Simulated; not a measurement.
# La2In4Rh2, r2SCAN with spin-orbit coupling: a self-consistent calculation at fixed positions

Program: an electronic-structure code (development build), plane waves with its own PAW datasets. The cell is a known structure type with other elements put in, then strained and with its atoms displaced. It was generated, and needn't be a real material.

## Input

Lengths are in Å, energies in eV and positions fractional. Keys for the starting density, mixing and convergence are left out.

```yaml
crystal:
  lattice:
    - [4.289648, 0.028834, -0.004287]
    - [2.11161, -4.946781, -0.01439]
    - [0.007714, -0.01913, -7.764243]
  atoms:
    - { symbol: La, position: [0.045068, 0.854343, 0.760887] }
    - { symbol: La, position: [0.921883, 0.126494, 0.261831] }
    - { symbol: In, position: [0.415254, 0.270166, 0.942114] }
    - { symbol: In, position: [0.659216, 0.72642, 0.480611] }
    - { symbol: In, position: [0.599739, 0.759656, 0.069] }
    - { symbol: In, position: [0.33096, 0.309579, 0.57164] }
    - { symbol: Rh, position: [0.811695, 0.393891, 0.79216], spin: 1, spin_axis: [0.00099, -0.00246, -1.0] }
    - { symbol: Rh, position: [0.273946, 0.517037, 0.252967], spin: 1, spin_axis: [0.00099, -0.00246, -1.0] }
kpoints:
  mp_grid: { grid: [5, 4, 3], shift: [0.5, 0.5, 0.0] }
magnetization:
  noncollinear: true
  spin_orbit: true
scf:
  occupations: { method: cold, width: 0.0491 }
hamiltonian:
  pseudopotentials: { kind: paw_fr }
  xc: r2scan
basis:
  ecutwfc: 500
```

## Result

- Free energy: -47730.5496 eV per cell, -5966.3187 eV per atom (its zero depends on the PAW datasets)
- Energy extrapolated to zero smearing: -47730.5497 eV per cell
- Valence electrons: 108
- k-points at the start of the run: 60
- Spin: spinor wavefunctions, with every site's spin moment under 0.01 μB

Electrons near each atom are the smooth valence density's integral over a sphere (radii in Å: La 1.40, In 1.40, Rh 1.40). The spheres may overlap, only waves up to 11 Å⁻¹ are summed, and the values aren't ionic charges.

| Atom | Electrons |
|---|---|
| La 1 | 8.43 |
| La 2 | 8.35 |
| In 3 | 11.95 |
| In 4 | 11.65 |
| In 5 | 11.71 |
| In 6 | 11.73 |
| Rh 7 | 16.65 |
| Rh 8 | 16.45 |

Long-wave Fourier components of the smooth valence density, as its integral over the cell times exp(-iG·r), in electrons:

| h k l | d, Å | Re | Im |
|---|---|---|---|
| 0 0 1 | 7.764 | 3.23 | 2.39 |
| 0 1 0 | 4.961 | -22.0 | -6.08 |
| 0 1 1 | 4.190 | 13.8 | -2.56 |
| 0 1 -1 | 4.171 | -11.0 | -3.70 |
| 1 0 0 | 3.957 | -11.3 | 0.80 |
| 1 1 0 | 3.918 | -5.23 | 4.22 |
| 0 0 2 | 3.882 | -8.07 | 2.76 |
| 1 0 -1 | 3.525 | 7.66 | -2.77 |
| 1 0 1 | 3.525 | -14.8 | 8.73 |
| 1 1 1 | 3.503 | 13.3 | -3.08 |
| 1 1 -1 | 3.493 | -5.31 | -0.88 |
| 0 1 2 | 3.065 | 16.7 | 3.52 |
| 0 1 -2 | 3.050 | 2.85 | 9.61 |
| 1 0 -2 | 2.771 | -16.9 | -1.64 |

This state isn't known to be the ground state.
